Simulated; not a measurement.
# Y2C2I2, r2SCAN: a self-consistent calculation at fixed positions

Program: an electronic-structure code (development build), plane waves with its own PAW datasets. The cell is strained, with displaced atoms. It was generated, and needn't be a real material.

## Input

Lengths are in Å, energies in eV and positions fractional. Keys for the starting density, mixing and convergence are left out.

```yaml
crystal:
  lattice:
    - [0.062325, 3.922487, -0.049094]
    - [3.602136, -1.903417, 0.015597]
    - [0.574222, 0.140769, -10.448906]
  atoms:
    - { symbol: "Y", position: [0.200677, 0.304422, 0.863456] }
    - { symbol: "Y", position: [0.884434, 0.74577, 0.141812] }
    - { symbol: C, position: [0.444594, 0.833519, 0.982689] }
    - { symbol: C, position: [0.56383, 0.140139, 0.027425] }
    - { symbol: I, position: [0.230802, 0.348516, 0.336613] }
    - { symbol: I, position: [0.834584, 0.705662, 0.662369] }
kpoints:
  mp_grid: { grid: [5, 5, 2], shift: [0.5, 0.0, 0.0] }
magnetization:
  spin_polarized: false
scf:
  occupations: { method: fermi_dirac }
  lower_state_search: "off"
hamiltonian:
  pseudopotentials: { kind: paw }
  xc: r2scan
basis:
  ecutwfc: 500
```

## Result

- Free energy: -23284.4967 eV per cell, -3880.7494 eV per atom (its zero depends on the PAW datasets)
- Energy extrapolated to zero smearing: -23284.4731 eV per cell
- Valence electrons: 64
- k-points at the start of the run: 26
- Spin: not polarised

Electrons near each atom are the smooth valence density's integral over a sphere (radii in Å: Y 1.40, C 1.06, I 1.40). The spheres may overlap, only waves up to 11 Å⁻¹ are summed, and the values aren't ionic charges.

| Atom | Electrons |
|---|---|
| Y 1 | 8.87 |
| Y 2 | 8.84 |
| C 3 | 4.43 |
| C 4 | 4.40 |
| I 5 | 15.18 |
| I 6 | 15.17 |

Long-wave Fourier components of the smooth valence density, as the integral over the cell of the density times exp(-iG·r), in electrons:

| h k l | d, Å | Re | Im |
|---|---|---|---|
| 0 0 1 | 10.445 | 3.77 | -0.51 |
| 0 0 2 | 5.223 | -9.12 | -0.42 |
| 0 1 0 | 3.626 | -9.31 | 2.34 |
| 1 0 0 | 3.493 | 8.41 | -3.13 |
| 0 1 1 | 3.487 | -2.45 | 0.84 |
| 0 0 3 | 3.482 | 17.3 | 0.26 |
| 1 -1 0 | 3.406 | 20.2 | -1.02 |
| 0 1 -1 | 3.367 | 15.2 | -1.96 |
| 1 0 1 | 3.363 | -14.6 | 1.33 |
| 1 0 -1 | 3.264 | 5.31 | -2.11 |
| 1 -1 -1 | 3.243 | -13.4 | 0.03 |
| 1 -1 1 | 3.233 | -0.41 | 0.60 |
| 0 1 2 | 3.061 | 32.0 | -5.36 |
| 1 0 2 | 2.973 | 17.1 | -4.67 |

This state isn't known to be the ground state.
